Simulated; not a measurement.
# As2OK2Pb2, r2SCAN: a self-consistent calculation at fixed positions

Program: an electronic-structure code (development build), plane waves with its own PAW datasets. The cell is a known structure type with other elements put in, then strained and with its atoms displaced. It was generated, and needn't be a real material.

## Input

Lengths are in Å, energies in eV and positions fractional. Keys for the starting density, mixing and convergence are left out.

```yaml
crystal:
  lattice:
    - [3.009273, 5.049529, 0.108254]
    - [-2.815512, 4.937661, 0.065108]
    - [0.058166, 0.134935, 8.1718]
  atoms:
    - { symbol: As, position: [0.029984, 0.981363, 0.275901] }
    - { symbol: As, position: [0.946651, 0.080126, 0.751622] }
    - { symbol: O, position: [0.051774, 0.99028, 0.490043] }
    - { symbol: K, position: [0.32113, 0.339818, 0.508269] }
    - { symbol: K, position: [0.647013, 0.628736, 0.492302] }
    - { symbol: Pb, position: [0.289846, 0.320325, 0.999455] }
    - { symbol: Pb, position: [0.692164, 0.659571, 0.00983] }
kpoints:
  mp_grid: { grid: [4, 4, 3], shift: [0.0, 0.0, 0.0] }
magnetization:
  spin_polarized: false
scf:
  occupations: { method: fermi_dirac, width: 0.0678 }
  lower_state_search: "off"
hamiltonian:
  pseudopotentials: { kind: paw }
  xc: r2scan
basis:
  ecutwfc: 500
```

## Result

- Free energy: -37222.3216 eV per cell, -5317.4745 eV per atom (its zero depends on the PAW datasets)
- Energy extrapolated to zero smearing: -37222.2969 eV per cell
- Valence electrons: 82
- k-points at the start of the run: 26
- Spin: not polarised

Electrons near each atom are the smooth valence density's integral over a sphere (radii in Å: As 1.40, O 0.95, K 1.40, Pb 1.40). The spheres may overlap, only waves up to 11 Å⁻¹ are summed, and the values aren't ionic charges.

| Atom | Electrons |
|---|---|
| As 1 | 14.24 |
| As 2 | 13.67 |
| O 3 | 5.68 |
| K 4 | 7.81 |
| K 5 | 7.81 |
| Pb 6 | 11.88 |
| Pb 7 | 11.88 |

Long-wave Fourier components of the smooth valence density, as its integral over the cell times exp(-iG·r), in electrons:

| h k l | d, Å | Re | Im |
|---|---|---|---|
| 0 0 1 | 8.168 | 1.46 | -0.85 |
| 1 0 0 | 5.114 | 16.2 | -1.01 |
| 1 1 0 | 4.989 | 11.1 | -7.25 |
| 0 1 0 | 4.946 | 10.4 | -5.84 |
| 1 0 1 | 4.392 | -11.4 | 2.07 |
| 1 1 1 | 4.322 | -16.2 | 0.76 |
| 1 0 -1 | 4.279 | -0.97 | 2.70 |
| 0 1 1 | 4.240 | -0.45 | -1.63 |
| 0 1 -1 | 4.221 | -17.0 | 0.79 |
| 1 1 -1 | 4.195 | -15.9 | 0.83 |
| 0 0 2 | 4.084 | 13.3 | 3.42 |
| 1 0 2 | 3.237 | -24.8 | 0.23 |
| 1 1 2 | 3.213 | -29.8 | 4.04 |
| 0 1 2 | 3.157 | -28.6 | 7.51 |

This state isn't known to be the ground state.
